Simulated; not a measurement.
# Zr7O16, PBE +U: a self-consistent calculation at fixed positions

Program: an electronic-structure code (development build), plane waves with its own PAW datasets. The cell is a crystal's, with a point defect. It was generated, and needn't be a real material.

## Input

Lengths are in Å, energies in eV and positions fractional. Keys for the starting density, mixing and convergence are left out.

```yaml
crystal:
  lattice:
    - [0.0, 5.08230606, 5.08230606]
    - [5.08230606, 0.0, 5.08230606]
    - [5.08230606, 5.08230606, 0.0]
  atoms:
    - { symbol: Zr, position: [0.0, 0.0, 0.5] }
    - { symbol: Zr, position: [0.0, 0.5, 0.0] }
    - { symbol: Zr, position: [0.0, 0.5, 0.5] }
    - { symbol: Zr, position: [0.50384588, 0.003792657, 0.003792657] }
    - { symbol: Zr, position: [0.50384588, 0.003792657, 0.488568806] }
    - { symbol: Zr, position: [0.50384588, 0.488568806, 0.003792657] }
    - { symbol: Zr, position: [0.5, 0.5, 0.5] }
    - { symbol: O, position: [0.124562997, 0.124562997, 0.124562997] }
    - { symbol: O, position: [0.124562997, 0.124562997, 0.62631101] }
    - { symbol: O, position: [0.124562997, 0.62631101, 0.124562997] }
    - { symbol: O, position: [0.125, 0.625, 0.625] }
    - { symbol: O, position: [0.62631101, 0.124562997, 0.124562997] }
    - { symbol: O, position: [0.625, 0.125, 0.625] }
    - { symbol: O, position: [0.625, 0.625, 0.125] }
    - { symbol: O, position: [0.625, 0.625, 0.625] }
    - { symbol: O, position: [0.375, 0.375, 0.375] }
    - { symbol: O, position: [0.375, 0.375, 0.875] }
    - { symbol: O, position: [0.375, 0.875, 0.375] }
    - { symbol: O, position: [0.37368899, 0.875437003, 0.875437003], spin: 1.0 }
    - { symbol: O, position: [0.875, 0.375, 0.375] }
    - { symbol: O, position: [0.875437003, 0.37368899, 0.875437003] }
    - { symbol: O, position: [0.875437003, 0.875437003, 0.37368899] }
    - { symbol: O, position: [0.875437003, 0.875437003, 0.875437003] }
kpoints:
  mp_grid: { grid: [3, 3, 3], shift: [0.0, 0.0, 0.0] }
magnetization:
  spin_polarized: true
scf:
  occupations: { method: gaussian, width: 0.0178 }
hamiltonian:
  pseudopotentials: { kind: paw }
  xc: pbe
  hubbard:
    projectors: all-electron-ortho-atomic
    sites: [{ species: O, l: p, u_eff: 5.91 }]
basis:
  ecutwfc: 420
total_charge: -3
```

## Result

- Free energy: -38320.8412 eV per cell, -1666.1235 eV per atom (its zero depends on the PAW datasets)
- Energy extrapolated to zero smearing: -38320.8412 eV per cell
- Valence electrons: 183
- k-points at the start of the run: 6
- Spin: collinear
- Total spin moment of the cell: about 1.0 μB

Electrons near each atom are the smooth valence density's integral over a sphere (radii in Å: Zr 1.40, O 0.95). The spheres may overlap, only waves up to 11 Å⁻¹ are summed, and the values aren't ionic charges. The spin moments are the program's own, from other spheres that don't overlap.

| Atom | Electrons | Spin moment, μB |
|---|---|---|
| Zr 1 | 10.15 | 0.00 |
| Zr 2 | 10.15 | 0.00 |
| Zr 3 | 10.15 | 0.00 |
| Zr 4 | 10.17 | -0.01 |
| Zr 5 | 10.17 | -0.01 |
| Zr 6 | 10.17 | -0.01 |
| Zr 7 | 10.16 | 0.00 |
| O 8 | 5.81 | 0.04 |
| O 9 | 5.81 | 0.04 |
| O 10 | 5.81 | 0.04 |
| O 11 | 5.92 | 0.00 |
| O 12 | 5.85 | 0.01 |
| O 13 | 5.91 | 0.01 |
| O 14 | 5.91 | 0.01 |
| O 15 | 5.91 | 0.01 |
| O 16 | 5.93 | 0.00 |
| O 17 | 5.93 | 0.00 |
| O 18 | 5.93 | 0.00 |
| O 19 | 5.57 | 0.81 |
| O 20 | 5.92 | 0.01 |
| O 21 | 5.82 | 0.00 |
| O 22 | 5.82 | 0.00 |
| O 23 | 5.82 | 0.00 |

Long-wave Fourier components of the smooth valence density, as its integral over the cell times exp(-iG·r), in electrons:

| h k l | d, Å | Re | Im |
|---|---|---|---|
| 0 0 1 | 5.869 | -9.08 | -1.24 |
| 0 1 0 | 5.869 | -9.08 | -1.24 |
| 1 0 0 | 5.869 | -8.73 | 0.79 |
| 1 1 1 | 5.869 | -9.08 | 1.24 |
| 0 1 1 | 5.082 | -8.43 | -1.46 |
| 1 0 1 | 5.082 | -8.43 | 1.46 |
| 1 1 0 | 5.082 | -8.43 | 1.46 |
| 0 1 -1 | 3.594 | -7.02 | 0.00 |
| 1 0 -1 | 3.594 | -6.56 | -0.66 |
| 1 1 2 | 3.594 | -7.02 | 0.00 |
| 1 2 1 | 3.594 | -7.02 | 0.00 |
| 1 -1 0 | 3.594 | -6.56 | -0.66 |
| 2 1 1 | 3.594 | -6.56 | -0.66 |
| 0 1 2 | 3.065 | -5.77 | 0.00 |

This state isn't known to be the ground state.
